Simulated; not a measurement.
# K3Au3Sb2, PBEsol with spin-orbit coupling: a self-consistent calculation at fixed positions

Program: an electronic-structure code (development build), plane waves with its own PAW datasets. The cell is strained, with displaced atoms. It was generated, and needn't be a real material.

## Input

Lengths are in Å, energies in eV and positions fractional. Keys for the starting density, mixing and convergence are left out.

```yaml
crystal:
  lattice:
    - [6.070315, 0.135538, -0.041423]
    - [-2.917778, 5.298113, 0.089558]
    - [-3.043972, 1.812866, 7.090593]
  atoms:
    - { symbol: K, position: [0.495285, 0.498152, 0.492759] }
    - { symbol: Au, position: [0.49162, 0.988157, 0.001647] }
    - { symbol: Au, position: [0.992535, 0.496293, 0.01095] }
    - { symbol: Au, position: [0.511191, 0.492998, 0.995581] }
    - { symbol: Sb, position: [0.247725, 0.772003, 0.720678] }
    - { symbol: Sb, position: [0.772564, 0.246927, 0.256299] }
    - { symbol: K, position: [0.075698, 0.937323, 0.222875] }
    - { symbol: K, position: [0.912524, 0.086335, 0.73771] }
kpoints:
  mp_grid: { grid: [4, 4, 3], shift: [0.0, 0.5, 0.0] }
magnetization:
  noncollinear: true
  spin_orbit: true
scf:
  occupations: { method: fermi_dirac }
hamiltonian:
  pseudopotentials: { kind: paw_fr }
  xc: pbesol
basis:
  ecutwfc: 420
```

## Result

- Free energy: -56503.2069 eV per cell, -7062.9009 eV per atom (its zero depends on the PAW datasets)
- Energy extrapolated to zero smearing: -56503.2058 eV per cell
- Valence electrons: 114
- k-points at the start of the run: 24
- Spin: spinor wavefunctions, with every site's spin moment under 0.01 μB

Electrons near each atom are the smooth valence density's integral over a sphere (radii in Å: K 1.40, Au 1.40, Sb 1.40). The spheres may overlap, only waves up to 11 Å⁻¹ are summed, and the values aren't ionic charges.

| Atom | Electrons |
|---|---|
| K 1 | 7.80 |
| Au 2 | 17.89 |
| Au 3 | 17.98 |
| Au 4 | 17.95 |
| Sb 5 | 13.26 |
| Sb 6 | 13.52 |
| K 7 | 7.87 |
| K 8 | 7.86 |

Long-wave Fourier components of the smooth valence density, as its integral over the cell times exp(-iG·r), in electrons:

| h k l | d, Å | Re | Im |
|---|---|---|---|
| 0 0 1 | 7.045 | 41.8 | -1.36 |
| 1 0 0 | 5.217 | -8.79 | 1.14 |
| 0 1 0 | 5.164 | -8.53 | -1.01 |
| 1 -1 -1 | 5.062 | -12.1 | -3.38 |
| 0 1 1 | 4.832 | -26.0 | 1.01 |
| 1 0 -1 | 4.795 | -25.2 | 4.84 |
| 1 -1 0 | 4.607 | -24.5 | -0.72 |
| 1 0 1 | 3.771 | 7.45 | -0.55 |
| 1 -1 -2 | 3.747 | 7.11 | -7.32 |
| 0 1 -1 | 3.714 | 7.68 | -2.26 |
| 0 0 2 | 3.522 | 14.7 | -6.52 |
| 0 1 2 | 3.362 | -24.4 | -1.04 |
| 1 0 -2 | 3.324 | -24.1 | 4.66 |
| 1 -1 1 | 3.236 | -21.0 | -2.11 |

This state isn't known to be the ground state.
